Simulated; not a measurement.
# Tm2O2I2, r2SCAN: a self-consistent calculation at fixed positions

Program: an electronic-structure code (development build), plane waves with its own PAW datasets. The cell is a slab in vacuum. It was generated, and needn't be a real material.

## Input

Lengths are in Å, energies in eV and positions fractional. Keys for the starting density, mixing and convergence are left out.

```yaml
crystal:
  lattice:
    - [3.973969, 0.0, 0.0]
    - [0.080878, 3.956492, 0.0]
    - [0.0, 0.0, 16.869289]
  atoms:
    - { symbol: Tm, position: [0.977894, 0.500375, 0.188486], spin: 2.0 }
    - { symbol: Tm, position: [0.50215, 0.001852, 0.051841], spin: 2.0 }
    - { symbol: O, position: [0.99497, 0.001361, 0.119118] }
    - { symbol: O, position: [0.49687, 0.506228, 0.11929] }
    - { symbol: I, position: [0.958757, 0.499478, 0.485161] }
    - { symbol: I, position: [0.462106, 0.020058, 0.292438] }
kpoints:
  mp_grid: { grid: [5, 5, 1], shift: [0.0, 0.5, 0.0] }
magnetization:
  spin_polarized: true
scf:
  occupations: { method: fermi_dirac }
hamiltonian:
  pseudopotentials: { kind: paw }
  xc: r2scan
basis:
  ecutwfc: 500
```

## Result

- Free energy: -42047.1338 eV per cell, -7007.8556 eV per atom (its zero depends on the PAW datasets)
- Energy extrapolated to zero smearing: -42047.0530 eV per cell
- Valence electrons: 92
- k-points at the start of the run: 13
- Spin: collinear
- Total spin moment of the cell: about 4.1 μB

Electrons near each atom are the smooth valence density's integral over a sphere (radii in Å: Tm 1.40, O 0.95, I 1.40). The spheres may overlap, only waves up to 11 Å⁻¹ are summed, and the values aren't ionic charges. The spin moments are the program's own, from other spheres that don't overlap.

| Atom | Electrons | Spin moment, μB |
|---|---|---|
| Tm 1 | 20.72 | 1.81 |
| Tm 2 | 20.82 | 1.64 |
| O 3 | 5.72 | 0.02 |
| O 4 | 5.73 | 0.02 |
| I 5 | 14.89 | 0.37 |
| I 6 | 15.15 | 0.01 |

Long-wave Fourier components of the smooth valence density, as its integral over the cell times exp(-iG·r), in electrons:

| h k l | d, Å | Re | Im |
|---|---|---|---|
| 0 0 1 | 16.869 | 17.5 | -54.0 |
| 0 0 2 | 8.435 | 4.38 | -29.0 |
| 0 0 3 | 5.623 | -17.8 | -11.5 |
| 0 0 4 | 4.217 | 12.5 | -7.67 |
| 1 0 0 | 3.973 | -0.39 | 3.00 |
| 0 1 0 | 3.957 | 0.02 | -1.61 |
| 1 0 1 | 3.867 | -18.8 | -1.25 |
| 1 0 -1 | 3.867 | -18.6 | -1.03 |
| 0 1 1 | 3.852 | 17.6 | 0.46 |
| 0 1 -1 | 3.852 | 20.4 | 0.29 |
| 1 0 2 | 3.594 | -2.30 | -1.26 |
| 1 0 -2 | 3.594 | -7.71 | 8.84 |
| 0 1 2 | 3.582 | 5.35 | 6.26 |
| 0 1 -2 | 3.582 | 3.73 | -4.14 |

This state isn't known to be the ground state. An open f shell has many self-consistent states, and a run often ends in a higher one.
